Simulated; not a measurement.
# Pt4Hg2Se6, r2SCAN: a self-consistent calculation at fixed positions

Program: an electronic-structure code (development build), plane waves with its own PAW datasets. The cell matches entry 9016399 of the Crystallography Open Database, at 0.971 times its volume per atom.

## Input

Lengths are in Å, energies in eV and positions fractional. Keys for the starting density, mixing and convergence are left out.

```yaml
crystal:
  lattice:
    - [7.277062, 0.0, 0.0]
    - [0.0, 7.277062, 0.0]
    - [0.0, 0.0, 5.244591]
  atoms:
    - { symbol: Pt, position: [0.0, 0.0, 0.0] }
    - { symbol: Pt, position: [0.5, 0.0, 0.0] }
    - { symbol: Pt, position: [0.0, 0.5, 0.0] }
    - { symbol: Pt, position: [0.5, 0.5, 0.0] }
    - { symbol: Hg, position: [0.33333, 0.66667, 0.3507] }
    - { symbol: Hg, position: [0.66667, 0.33333, 0.6493] }
    - { symbol: Se, position: [0.8196, 0.1804, 0.2492] }
    - { symbol: Se, position: [0.8196, 0.6392, 0.2492] }
    - { symbol: Se, position: [0.3608, 0.1804, 0.2492] }
    - { symbol: Se, position: [0.1804, 0.8196, 0.7508] }
    - { symbol: Se, position: [0.6392, 0.8196, 0.7508] }
    - { symbol: Se, position: [0.1804, 0.3608, 0.7508] }
kpoints:
  mp_grid: { grid: [3, 3, 4], shift: [0.5, 0.5, 0.5] }
magnetization:
  spin_polarized: false
scf:
  occupations: { method: cold, width: 0.1193 }
  lower_state_search: "off"
hamiltonian:
  pseudopotentials: { kind: paw }
  xc: r2scan
basis:
  ecutwfc: 500
```

## Result

- Free energy: -110665.0871 eV per cell, -9222.0906 eV per atom (its zero depends on the PAW datasets)
- Energy extrapolated to zero smearing: -110665.0864 eV per cell
- Valence electrons: 208
- k-points at the start of the run: 12
- Spin: not polarised

Electrons near each atom are the smooth valence density's integral over a sphere (radii in Å: Pt 1.40, Hg 1.40, Se 1.40). The spheres may overlap, only waves up to 11 Å⁻¹ are summed, and the values aren't ionic charges.

| Atom | Electrons |
|---|---|
| Pt 1 | 17.06 |
| Pt 2 | 17.49 |
| Pt 3 | 17.49 |
| Pt 4 | 16.87 |
| Hg 5 | 18.61 |
| Hg 6 | 18.61 |
| Se 7 | 15.09 |
| Se 8 | 15.31 |
| Se 9 | 15.31 |
| Se 10 | 15.09 |
| Se 11 | 15.31 |
| Se 12 | 15.31 |

Long-wave Fourier components of the smooth valence density, as the integral over the cell of the density times exp(-iG·r), in electrons:

| h k l | d, Å | Re | Im |
|---|---|---|---|
| 0 1 0 | 7.277 | -12.2 | 0.00 |
| 1 0 0 | 7.277 | -12.2 | 0.00 |
| 0 0 1 | 5.245 | 40.8 | 0.00 |
| 1 1 0 | 5.146 | 7.84 | 0.00 |
| 1 -1 0 | 5.146 | -11.0 | 0.00 |
| 0 1 1 | 4.255 | 3.95 | 0.00 |
| 0 1 -1 | 4.255 | 14.4 | 0.00 |
| 1 0 1 | 4.255 | 14.4 | 0.00 |
| 1 0 -1 | 4.255 | 3.95 | 0.00 |
| 1 1 1 | 3.673 | -17.1 | 0.00 |
| 1 1 -1 | 3.673 | -17.1 | 0.00 |
| 1 -1 1 | 3.673 | 3.24 | 0.00 |
| 1 -1 -1 | 3.673 | 13.5 | 0.00 |
| 0 2 0 | 3.639 | 0.97 | 0.00 |

This state isn't known to be the ground state.
